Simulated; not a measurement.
# Sn6Pr2, PBE: a self-consistent calculation at fixed positions

Program: an electronic-structure code (development build), plane waves with its own PAW datasets. The cell matches entry 1539066 of the Crystallography Open Database, at 0.979 times its volume per atom.

## Input

Lengths are in Å, energies in eV and positions fractional. Keys for the starting density, mixing and convergence are left out.

```yaml
crystal:
  lattice:
    - [4.69209824, 0.0, 0.0]
    - [0.0, 4.69209824, 0.0]
    - [0.0, 0.0, 9.38419648]
  atoms:
    - { symbol: Sn, position: [0.0, 0.5, 0.25] }
    - { symbol: Sn, position: [0.0, 0.5, 0.75] }
    - { symbol: Sn, position: [0.5, 0.0, 0.25] }
    - { symbol: Sn, position: [0.5, 0.0, 0.75] }
    - { symbol: Sn, position: [0.5, 0.5, 0.0] }
    - { symbol: Sn, position: [0.5, 0.5, 0.5] }
    - { symbol: Pr, position: [0.0, 0.0, 0.0], spin: 2.0 }
    - { symbol: Pr, position: [0.0, 0.0, 0.5], spin: 2.0 }
kpoints:
  mp_grid: { grid: [4, 4, 2], shift: [0.5, 0.5, 0.0] }
magnetization:
  spin_polarized: true
scf:
  occupations: { method: fermi_dirac }
hamiltonian:
  pseudopotentials: { kind: paw }
  xc: pbe
basis:
  ecutwfc: 420
```

## Result

- Free energy: -50018.9743 eV per cell, -6252.3718 eV per atom (its zero depends on the PAW datasets)
- Energy extrapolated to zero smearing: -50018.7942 eV per cell
- Valence electrons: 110
- k-points at the start of the run: 16 (the crystal's symmetry wasn't imposed)
- Spin: collinear
- Total spin moment of the cell: about 4.5 μB

Electrons near each atom are the smooth valence density's integral over a sphere (radii in Å: Sn 1.40, Pr 1.40). The spheres may overlap, only waves up to 11 Å⁻¹ are summed, and the values aren't ionic charges. The spin moments are the program's own, from other spheres that don't overlap.

| Atom | Electrons | Spin moment, μB |
|---|---|---|
| Sn 1 | 12.24 | 0.01 |
| Sn 2 | 12.24 | 0.01 |
| Sn 3 | 12.24 | 0.01 |
| Sn 4 | 12.24 | 0.01 |
| Sn 5 | 12.24 | 0.00 |
| Sn 6 | 12.24 | 0.00 |
| Pr 7 | 10.51 | 2.14 |
| Pr 8 | 10.51 | 2.14 |

Long-wave Fourier components of the smooth valence density, as its integral over the cell times exp(-iG·r), in electrons:

| h k l | d, Å | Re | Im |
|---|---|---|---|
| 0 0 2 | 4.692 | -3.97 | 0.00 |
| 0 1 0 | 4.692 | -3.97 | 0.00 |
| 1 0 0 | 4.692 | -3.98 | 0.00 |
| 0 1 2 | 3.318 | -4.98 | 0.00 |
| 0 1 -2 | 3.318 | -4.98 | 0.00 |
| 1 0 2 | 3.318 | -4.99 | 0.00 |
| 1 0 -2 | 3.318 | -4.99 | 0.00 |
| 1 1 0 | 3.318 | -4.98 | 0.00 |
| 1 -1 0 | 3.318 | -4.98 | 0.00 |
| 1 1 2 | 2.709 | 53.9 | 0.00 |
| 1 1 -2 | 2.709 | 53.9 | 0.00 |
| 1 -1 2 | 2.709 | 53.9 | 0.00 |
| 1 -1 -2 | 2.709 | 53.9 | 0.00 |
| 0 0 4 | 2.346 | 45.3 | 0.00 |

This state isn't known to be the ground state. An open f shell has many self-consistent states, and a run often ends in a higher one.
